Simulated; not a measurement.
# B4Er2C4, PBE: a self-consistent calculation at fixed positions

Program: an electronic-structure code (development build), plane waves with its own PAW datasets. The cell matches entry 1526169 of the Crystallography Open Database, at 0.980 times its volume per atom.

## Input

Lengths are in Å, energies in eV and positions fractional. Keys for the starting density, mixing and convergence are left out.

```yaml
crystal:
  lattice:
    - [5.29670255, 0.0, 0.0]
    - [0.0, 5.29670255, 0.0]
    - [0.0, 0.0, 3.48269938]
  atoms:
    - { symbol: B, position: [0.3624, 0.8624, 0.5] }
    - { symbol: B, position: [0.1376, 0.3624, 0.5] }
    - { symbol: B, position: [0.6376, 0.1376, 0.5] }
    - { symbol: B, position: [0.8624, 0.6376, 0.5] }
    - { symbol: Er, position: [0.0, 0.0, 0.0], spin: 3.0 }
    - { symbol: Er, position: [0.5, 0.5, 0.0], spin: -3.0 }
    - { symbol: C, position: [0.1619, 0.6619, 0.5] }
    - { symbol: C, position: [0.3381, 0.1619, 0.5] }
    - { symbol: C, position: [0.8381, 0.3381, 0.5] }
    - { symbol: C, position: [0.6619, 0.8381, 0.5] }
kpoints:
  mp_grid: { grid: [4, 4, 5], shift: [0.0, 0.0, 0.0] }
magnetization:
  spin_polarized: true
scf:
  occupations: { method: cold, width: 0.1974 }
hamiltonian:
  pseudopotentials: { kind: paw }
  xc: pbe
basis:
  ecutwfc: 420
```

## Result

- Free energy: -25805.9994 eV per cell, -2580.5999 eV per atom (its zero depends on the PAW datasets)
- Energy extrapolated to zero smearing: -25805.9681 eV per cell
- Valence electrons: 72
- k-points at the start of the run: 42 (the crystal's symmetry wasn't imposed)
- Spin: collinear
- Total spin moment of the cell: about 0.0 μB

Electrons near each atom are the smooth valence density's integral over a sphere (radii in Å: B 1.15, Er 1.40, C 1.06). The spheres may overlap, only waves up to 11 Å⁻¹ are summed, and the values aren't ionic charges. The spin moments are the program's own, from other spheres that don't overlap.

| Atom | Electrons | Spin moment, μB |
|---|---|---|
| B 1 | 3.92 | 0.00 |
| B 2 | 3.92 | 0.00 |
| B 3 | 3.92 | 0.00 |
| B 4 | 3.92 | 0.00 |
| Er 5 | 20.10 | 2.56 |
| Er 6 | 20.10 | -2.56 |
| C 7 | 4.38 | 0.00 |
| C 8 | 4.38 | 0.00 |
| C 9 | 4.38 | 0.00 |
| C 10 | 4.38 | 0.00 |

Long-wave Fourier components of the smooth valence density, as its integral over the cell times exp(-iG·r), in electrons:

| h k l | d, Å | Re | Im |
|---|---|---|---|
| 1 1 0 | 3.745 | 26.6 | 0.00 |
| 1 -1 0 | 3.745 | 26.6 | 0.00 |
| 0 0 1 | 3.483 | 13.9 | 0.00 |
| 0 2 0 | 2.648 | 21.8 | 0.00 |
| 2 0 0 | 2.648 | 21.8 | 0.00 |
| 1 1 1 | 2.550 | 29.7 | 0.00 |
| 1 1 -1 | 2.550 | 29.7 | 0.00 |
| 1 -1 1 | 2.550 | 29.7 | 0.00 |
| 1 -1 -1 | 2.550 | 29.7 | 0.00 |
| 1 2 0 | 2.369 | -2.82 | 0.00 |
| 1 -2 0 | 2.369 | 2.82 | 0.00 |
| 2 1 0 | 2.369 | 2.82 | 0.00 |
| 2 -1 0 | 2.369 | -2.82 | 0.00 |
| 0 2 1 | 2.108 | 24.7 | 0.00 |

This state isn't known to be the ground state. An open f shell has many self-consistent states, and a run often ends in a higher one.
